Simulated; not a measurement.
# K3Ge2As4, HSE06: a self-consistent calculation at fixed positions

Program: an electronic-structure code (development build), plane waves with its own PAW datasets. The cell is a crystal's, with a point defect. It was generated, and needn't be a real material.

## Input

Lengths are in Å, energies in eV and positions fractional. Keys for the starting density, mixing and convergence are left out.

```yaml
crystal:
  lattice:
    - [-0.073756, 0.072346, 6.705122]
    - [6.567672, -3.631216, 3.238876]
    - [6.54633, 3.451358, -3.388597]
  atoms:
    - { symbol: K, position: [0.316501, 0.029016, 0.685714] }
    - { symbol: K, position: [0.68077, 0.983067, 0.326134] }
    - { symbol: K, position: [0.143328, 0.693406, 0.012602] }
    - { symbol: Ge, position: [0.278293, 0.47991, 0.524318] }
    - { symbol: Ge, position: [0.774756, 0.484229, 0.515207] }
    - { symbol: As, position: [0.324756, 0.788976, 0.405571] }
    - { symbol: As, position: [0.688597, 0.226079, 0.577333] }
    - { symbol: As, position: [0.192155, 0.435889, 0.773006] }
    - { symbol: As, position: [0.810638, 0.595224, 0.209472] }
kpoints:
  mp_grid: { grid: [2, 2, 2], shift: [0, 0, 0] }
magnetization:
  spin_polarized: false
scf:
  occupations: { method: fermi_dirac }
hamiltonian:
  pseudopotentials: { kind: paw }
  xc: hse06
basis:
  ecutwfc: 420
```

## Result

The hybrid ran on the mesh above. Its free energy and density were then corrected to a 4×3×3 mesh, by adding the change that a PBE run showed between the two meshes.

- Free energy: -32638.4725 eV per cell, -3626.4969 eV per atom (its zero depends on the PAW datasets)
- Valence electrons: 115
- k-points at the start of the run: 8
- Spin: not polarised

Electrons near each atom are the smooth valence density's integral over a sphere (radii in Å: K 1.40, Ge 1.40, As 1.40). The spheres may overlap, only waves up to 11 Å⁻¹ are summed, and the values aren't ionic charges.

| Atom | Electrons |
|---|---|
| K 1 | 7.82 |
| K 2 | 7.83 |
| K 3 | 7.83 |
| Ge 4 | 12.99 |
| Ge 5 | 12.98 |
| As 6 | 13.93 |
| As 7 | 14.11 |
| As 8 | 14.12 |
| As 9 | 13.97 |

Long-wave Fourier components of the smooth valence density, as its integral over the cell times exp(-iG·r), in electrons:

| h k l | d, Å | Re | Im |
|---|---|---|---|
| 0 1 1 | 6.554 | 36.2 | 7.03 |
| 0 1 0 | 6.350 | -31.2 | 5.71 |
| 0 0 1 | 6.209 | -41.6 | 1.71 |
| 1 0 -1 | 6.022 | -5.47 | -6.52 |
| 1 1 0 | 5.915 | -2.94 | 6.78 |
| 1 0 0 | 4.943 | -2.94 | -4.98 |
| 1 1 -1 | 4.840 | -1.36 | 5.50 |
| 1 -1 -1 | 4.014 | 25.7 | -3.20 |
| 1 2 0 | 3.897 | 25.8 | -5.31 |
| 1 0 -2 | 3.889 | -21.9 | 2.41 |
| 1 1 1 | 3.882 | -26.3 | 5.97 |
| 0 2 1 | 3.774 | -21.4 | -4.09 |
| 1 -1 -2 | 3.698 | 5.02 | -0.96 |
| 0 1 2 | 3.685 | -25.6 | 8.81 |

This state isn't known to be the ground state.
